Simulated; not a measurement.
# CdYb, PBE: a self-consistent calculation at fixed positions

Program: an electronic-structure code (development build), plane waves with its own PAW datasets. The cell is a known structure type with other elements put in, then strained and with its atoms displaced. It was generated, and needn't be a real material.

## Input

Lengths are in Å, energies in eV and positions fractional. Keys for the starting density, mixing and convergence are left out.

```yaml
crystal:
  lattice:
    - [3.676641, -0.0425, 0.043156]
    - [-0.0425, 3.852572, 0.002581]
    - [0.043156, 0.002581, 3.776457]
  atoms:
    - { symbol: Cd, position: [0.549755, 0.491557, 0.52825] }
    - { symbol: Yb, position: [0.965346, 0.977825, 0.976375] }
kpoints:
  mp_grid: { grid: [5, 5, 5], shift: [0.5, 0.0, 0.5] }
magnetization:
  spin_polarized: false
scf:
  occupations: { method: fermi_dirac }
  lower_state_search: "off"
hamiltonian:
  pseudopotentials: { kind: paw }
  xc: pbe
basis:
  ecutwfc: 420
```

## Result

- Free energy: -22050.0150 eV per cell, -11025.0075 eV per atom (its zero depends on the PAW datasets)
- Energy extrapolated to zero smearing: -22049.9619 eV per cell
- Valence electrons: 44
- k-points at the start of the run: 63
- Spin: not polarised

Electrons near each atom are the smooth valence density's integral over a sphere (radii in Å: Cd 1.40, Yb 1.40). The spheres may overlap, only waves up to 11 Å⁻¹ are summed, and the values aren't ionic charges.

| Atom | Electrons |
|---|---|
| Cd 1 | 18.81 |
| Yb 2 | 22.02 |

Long-wave Fourier components of the smooth valence density, as the integral over the cell of the density times exp(-iG·r), in electrons:

| h k l | d, Å | Re | Im |
|---|---|---|---|
| 0 1 0 | 3.852 | 2.92 | 1.77 |
| 0 0 1 | 3.776 | 3.10 | 5.46 |
| 1 0 0 | 3.675 | 3.35 | 8.64 |
| 0 1 1 | 2.699 | 27.0 | 2.82 |
| 0 1 -1 | 2.694 | 27.4 | 2.69 |
| 1 -1 0 | 2.690 | 26.9 | -3.23 |
| 1 0 1 | 2.665 | 25.1 | -0.34 |
| 1 1 0 | 2.630 | 25.9 | 2.16 |
| 1 0 -1 | 2.604 | 26.9 | -0.58 |
| 1 -1 1 | 2.207 | 4.10 | 8.28 |
| 1 1 1 | 2.176 | 2.27 | 10.6 |
| 1 -1 -1 | 2.175 | 3.08 | 0.98 |
| 1 1 -1 | 2.140 | 2.67 | 3.48 |
| 0 2 0 | 1.926 | 19.7 | 4.08 |

This state isn't known to be the ground state.
